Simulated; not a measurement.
# Nd2Fe2Si4, PBE: a self-consistent calculation at fixed positions

Program: an electronic-structure code (development build), plane waves with its own PAW datasets. The cell matches entry 1008443 of the Crystallography Open Database, at 1.038 times its volume per atom.

## Input

Lengths are in Å, energies in eV and positions fractional. Keys for the starting density, mixing and convergence are left out.

```yaml
crystal:
  lattice:
    - [4.12257, 0.0, 0.0]
    - [2.061285, -8.552915, 0.0]
    - [0.0, 0.0, -4.045626]
  atoms:
    - { symbol: Nd, position: [0.1035, 0.793, 0.75] }
    - { symbol: Nd, position: [0.8965, 0.207, 0.25] }
    - { symbol: Fe, position: [0.7503, 0.4994, 0.75] }
    - { symbol: Fe, position: [0.2497, 0.5006, 0.25] }
    - { symbol: Si, position: [0.461, 0.078, 0.75] }
    - { symbol: Si, position: [0.539, 0.922, 0.25] }
    - { symbol: Si, position: [0.319, 0.362, 0.75] }
    - { symbol: Si, position: [0.681, 0.638, 0.25] }
kpoints:
  mp_grid: { grid: [5, 2, 5], shift: [0.5, 0.0, 0.0] }
magnetization:
  spin_polarized: false
scf:
  occupations: { method: fermi_dirac }
  lower_state_search: "off"
hamiltonian:
  pseudopotentials: { kind: paw }
  xc: pbe
basis:
  ecutwfc: 420
```

## Result

- Free energy: -26168.3296 eV per cell, -3271.0412 eV per atom (its zero depends on the PAW datasets)
- Energy extrapolated to zero smearing: -26167.7395 eV per cell
- Valence electrons: 76
- k-points at the start of the run: 18
- Spin: not polarised

Electrons near each atom are the smooth valence density's integral over a sphere (radii in Å: Nd 1.40, Fe 1.40, Si 1.40). The spheres may overlap, only waves up to 11 Å⁻¹ are summed, and the values aren't ionic charges.

| Atom | Electrons |
|---|---|
| Nd 1 | 11.55 |
| Nd 2 | 11.55 |
| Fe 3 | 15.91 |
| Fe 4 | 15.91 |
| Si 5 | 3.50 |
| Si 6 | 3.50 |
| Si 7 | 3.70 |
| Si 8 | 3.70 |

Long-wave Fourier components of the smooth valence density, as its integral over the cell times exp(-iG·r), in electrons:

| h k l | d, Å | Re | Im |
|---|---|---|---|
| 0 1 0 | 8.553 | -22.3 | 0.00 |
| 0 2 0 | 4.277 | 12.7 | 0.00 |
| 1 0 0 | 4.008 | 8.65 | 0.00 |
| 1 1 0 | 4.008 | 8.65 | 0.00 |
| 0 1 1 | 3.657 | -11.3 | 0.00 |
| 0 1 -1 | 3.657 | 11.3 | 0.00 |
| 1 2 0 | 3.341 | -4.94 | 0.00 |
| 1 -1 0 | 3.341 | -4.95 | 0.00 |
| 0 2 1 | 2.939 | -6.96 | 0.00 |
| 0 2 -1 | 2.939 | 6.96 | 0.00 |
| 0 3 0 | 2.851 | -29.2 | 0.00 |
| 1 0 1 | 2.847 | -12.8 | 0.00 |
| 1 0 -1 | 2.847 | 12.8 | 0.00 |
| 1 1 1 | 2.847 | 12.8 | 0.00 |

This state isn't known to be the ground state.
